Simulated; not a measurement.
# TmSi2Ru2, PBE: a self-consistent calculation at fixed positions

Program: an electronic-structure code (development build), plane waves with its own PAW datasets. The cell is strained, with displaced atoms. It was generated, and needn't be a real material.

## Input

Lengths are in Å, energies in eV and positions fractional. Keys for the starting density, mixing and convergence are left out.

```yaml
crystal:
  lattice:
    - [0.06326, 4.210812, 0.072027]
    - [4.189453, 0.06326, 0.135238]
    - [1.971795, 2.054718, -4.670673]
  atoms:
    - { symbol: Tm, position: [0.996434, 0.996611, 0.010936] }
    - { symbol: Si, position: [0.377657, 0.374568, 0.260493] }
    - { symbol: Si, position: [0.617084, 0.609665, 0.751877] }
    - { symbol: Ru, position: [0.763097, 0.264531, 0.502495] }
    - { symbol: Ru, position: [0.24096, 0.741941, 0.511175] }
kpoints:
  mp_grid: { grid: [5, 5, 4], shift: [0.5, 0.5, 0.5] }
magnetization:
  spin_polarized: false
scf:
  occupations: { method: fermi_dirac }
  lower_state_search: "off"
hamiltonian:
  pseudopotentials: { kind: paw }
  xc: pbe
basis:
  ecutwfc: 420
```

## Result

- Free energy: -25944.0260 eV per cell, -5188.8052 eV per atom (its zero depends on the PAW datasets)
- Energy extrapolated to zero smearing: -25943.7942 eV per cell
- Valence electrons: 63
- k-points at the start of the run: 50
- Spin: not polarised

Electrons near each atom are the smooth valence density's integral over a sphere (radii in Å: Tm 1.40, Si 1.40, Ru 1.40). The spheres may overlap, only waves up to 11 Å⁻¹ are summed, and the values aren't ionic charges.

| Atom | Electrons |
|---|---|
| Tm 1 | 20.86 |
| Si 2 | 3.94 |
| Si 3 | 4.00 |
| Ru 4 | 15.45 |
| Ru 5 | 15.42 |

Long-wave Fourier components of the smooth valence density, as the integral over the cell of the density times exp(-iG·r), in electrons:

| h k l | d, Å | Re | Im |
|---|---|---|---|
| 0 0 1 | 4.765 | -6.90 | -0.20 |
| 0 1 0 | 3.922 | 13.4 | 0.27 |
| 1 0 0 | 3.897 | 16.8 | 0.34 |
| 1 0 1 | 3.803 | 14.3 | -0.71 |
| 0 1 1 | 3.742 | 16.3 | -0.93 |
| 1 1 1 | 3.009 | -1.27 | 1.16 |
| 1 -1 0 | 2.925 | -1.36 | -0.20 |
| 1 1 0 | 2.628 | 31.3 | 0.07 |
| 0 1 -1 | 2.611 | 17.0 | 1.42 |
| 1 0 -1 | 2.576 | 13.6 | 1.30 |
| 1 -1 1 | 2.517 | 30.0 | -1.51 |
| 1 0 2 | 2.496 | 15.0 | -1.67 |
| 1 -1 -1 | 2.469 | 29.4 | 1.76 |
| 1 1 2 | 2.468 | 29.1 | -3.16 |

This state isn't known to be the ground state. Spin polarisation was switched off, and a magnetic state may lie much lower.
